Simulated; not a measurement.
# Ni4P4Se4, PBEsol: a self-consistent calculation at fixed positions

Program: an electronic-structure code (development build), plane waves with its own PAW datasets. The cell is a known structure type with other elements put in, then strained and with its atoms displaced. It was generated, and needn't be a real material.

## Input

Lengths are in Å, energies in eV and positions fractional. Keys for the starting density, mixing and convergence are left out.

```yaml
crystal:
  lattice:
    - [5.904137, -0.037854, -0.076215]
    - [-0.037854, 5.907088, 0.039338]
    - [-0.076215, 0.039338, 5.849549]
  atoms:
    - { symbol: Ni, position: [0.987083, 0.004461, 0.005475] }
    - { symbol: Ni, position: [0.495108, 0.000141, 0.480766] }
    - { symbol: Ni, position: [0.510969, 0.484752, 0.991367] }
    - { symbol: Ni, position: [0.998118, 0.4784, 0.490493] }
    - { symbol: P, position: [0.61532, 0.616597, 0.609856] }
    - { symbol: P, position: [0.86879, 0.38781, 0.116586] }
    - { symbol: P, position: [0.098382, 0.905911, 0.401704] }
    - { symbol: P, position: [0.384455, 0.118021, 0.861107] }
    - { symbol: Se, position: [0.383343, 0.388495, 0.390628] }
    - { symbol: Se, position: [0.106598, 0.606412, 0.887905] }
    - { symbol: Se, position: [0.895025, 0.109256, 0.623594] }
    - { symbol: Se, position: [0.612627, 0.889585, 0.104277] }
kpoints:
  mp_grid: { grid: [3, 3, 3], shift: [0.0, 0.0, 0.0] }
magnetization:
  spin_polarized: false
scf:
  occupations: { method: methfessel_paxton, width: 0.1464 }
  lower_state_search: "off"
hamiltonian:
  pseudopotentials: { kind: paw }
  xc: pbesol
basis:
  ecutwfc: 420
```

## Result

- Free energy: -47879.3589 eV per cell, -3989.9466 eV per atom (its zero depends on the PAW datasets)
- Energy extrapolated to zero smearing: -47879.3618 eV per cell
- Valence electrons: 156
- k-points at the start of the run: 14
- Spin: not polarised

Electrons near each atom are the smooth valence density's integral over a sphere (radii in Å: Ni 1.38, P 1.39, Se 1.40). The spheres may overlap, only waves up to 11 Å⁻¹ are summed, and the values aren't ionic charges.

| Atom | Electrons |
|---|---|
| Ni 1 | 17.73 |
| Ni 2 | 17.74 |
| Ni 3 | 17.76 |
| Ni 4 | 17.73 |
| P 5 | 4.39 |
| P 6 | 4.45 |
| P 7 | 4.51 |
| P 8 | 4.36 |
| Se 9 | 15.13 |
| Se 10 | 15.05 |
| Se 11 | 15.25 |
| Se 12 | 15.09 |

Long-wave Fourier components of the smooth valence density, as its integral over the cell times exp(-iG·r), in electrons:

| h k l | d, Å | Re | Im |
|---|---|---|---|
| 0 1 0 | 5.906 | 0.35 | -4.94 |
| 1 0 0 | 5.902 | 0.99 | 2.36 |
| 0 0 1 | 5.848 | 0.35 | -0.60 |
| 1 0 -1 | 4.209 | -0.11 | -15.0 |
| 1 -1 0 | 4.201 | 1.24 | 20.2 |
| 0 1 1 | 4.183 | 0.29 | 18.1 |
| 1 1 0 | 4.149 | -0.85 | 17.7 |
| 0 1 -1 | 4.128 | -0.06 | 20.7 |
| 1 0 1 | 4.101 | -0.28 | 23.7 |
| 1 -1 -1 | 3.458 | 31.9 | 5.56 |
| 1 1 -1 | 3.398 | 32.9 | -8.77 |
| 1 1 1 | 3.370 | 32.8 | 16.5 |
| 1 -1 1 | 3.368 | 31.3 | -8.14 |
| 0 2 0 | 2.953 | 62.7 | 5.47 |

This state isn't known to be the ground state.
